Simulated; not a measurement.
# RbRu8AuSe2, PBE: a self-consistent calculation at fixed positions

Program: an electronic-structure code (development build), plane waves with its own PAW datasets. The cell is disordered. It was generated, and needn't be a real material.

## Input

Lengths are in Å, energies in eV and positions fractional. Keys for the starting density, mixing and convergence are left out.

```yaml
crystal:
  lattice:
    - [6.006089, 0.062852, 0.745204]
    - [-0.238673, 6.645666, 0.58178]
    - [1.346822, -1.037025, 6.218821]
  atoms:
    - { symbol: Rb, position: [0.034212, 0.232301, 0.186346] }
    - { symbol: Ru, position: [0.638019, 0.112846, 0.980507] }
    - { symbol: Ru, position: [0.360653, 0.001627, 0.379242] }
    - { symbol: Au, position: [0.52023, 0.374594, 0.349035] }
    - { symbol: Ru, position: [0.336228, 0.930431, 0.795586] }
    - { symbol: Ru, position: [0.016783, 0.651234, 0.988837] }
    - { symbol: Ru, position: [0.509234, 0.705425, 0.044289] }
    - { symbol: Ru, position: [0.012755, 0.292414, 0.700349] }
    - { symbol: Se, position: [0.7287, 0.881258, 0.445895] }
    - { symbol: Se, position: [0.787251, 0.550574, 0.539563] }
    - { symbol: Ru, position: [0.193249, 0.64832, 0.541675] }
    - { symbol: Ru, position: [0.43954, 0.371081, 0.7821] }
kpoints:
  mp_grid: { grid: [3, 3, 3], shift: [0.5, 0.5, 0.5] }
magnetization:
  spin_polarized: false
scf:
  occupations: { method: fermi_dirac }
  lower_state_search: "off"
hamiltonian:
  pseudopotentials: { kind: paw }
  xc: pbe
basis:
  ecutwfc: 420
```

## Result

- Free energy: -74370.8381 eV per cell, -6197.5698 eV per atom (its zero depends on the PAW datasets)
- Energy extrapolated to zero smearing: -74370.5065 eV per cell
- Valence electrons: 188
- k-points at the start of the run: 14
- Spin: not polarised

Electrons near each atom are the smooth valence density's integral over a sphere (radii in Å: Rb 1.40, Ru 1.40, Au 1.40, Se 1.40). The spheres may overlap, only waves up to 11 Å⁻¹ are summed, and the values aren't ionic charges.

| Atom | Electrons |
|---|---|
| Rb 1 | 7.62 |
| Ru 2 | 14.85 |
| Ru 3 | 14.97 |
| Au 4 | 17.98 |
| Ru 5 | 14.88 |
| Ru 6 | 14.69 |
| Ru 7 | 14.71 |
| Ru 8 | 14.82 |
| Se 9 | 14.95 |
| Se 10 | 15.22 |
| Ru 11 | 14.95 |
| Ru 12 | 14.88 |

Long-wave Fourier components of the smooth valence density, as its integral over the cell times exp(-iG·r), in electrons:

| h k l | d, Å | Re | Im |
|---|---|---|---|
| 0 1 0 | 6.651 | -10.6 | 4.21 |
| 0 0 1 | 6.077 | -14.2 | 11.8 |
| 1 0 0 | 5.725 | -27.2 | -3.34 |
| 1 0 1 | 5.067 | 9.05 | 10.2 |
| 0 1 -1 | 4.685 | 5.13 | 7.02 |
| 1 1 0 | 4.368 | -11.2 | 0.07 |
| 0 1 1 | 4.311 | 12.6 | -8.92 |
| 1 -1 0 | 4.310 | -17.8 | -10.1 |
| 1 -1 1 | 4.148 | -13.0 | -0.81 |
| 1 1 1 | 3.923 | 10.9 | 3.73 |
| 1 0 -1 | 3.622 | -15.5 | -14.5 |
| 0 2 0 | 3.326 | -0.62 | 4.27 |
| 1 1 -1 | 3.261 | 2.06 | 6.84 |
| 1 0 2 | 3.138 | 7.72 | -4.05 |

This state isn't known to be the ground state.
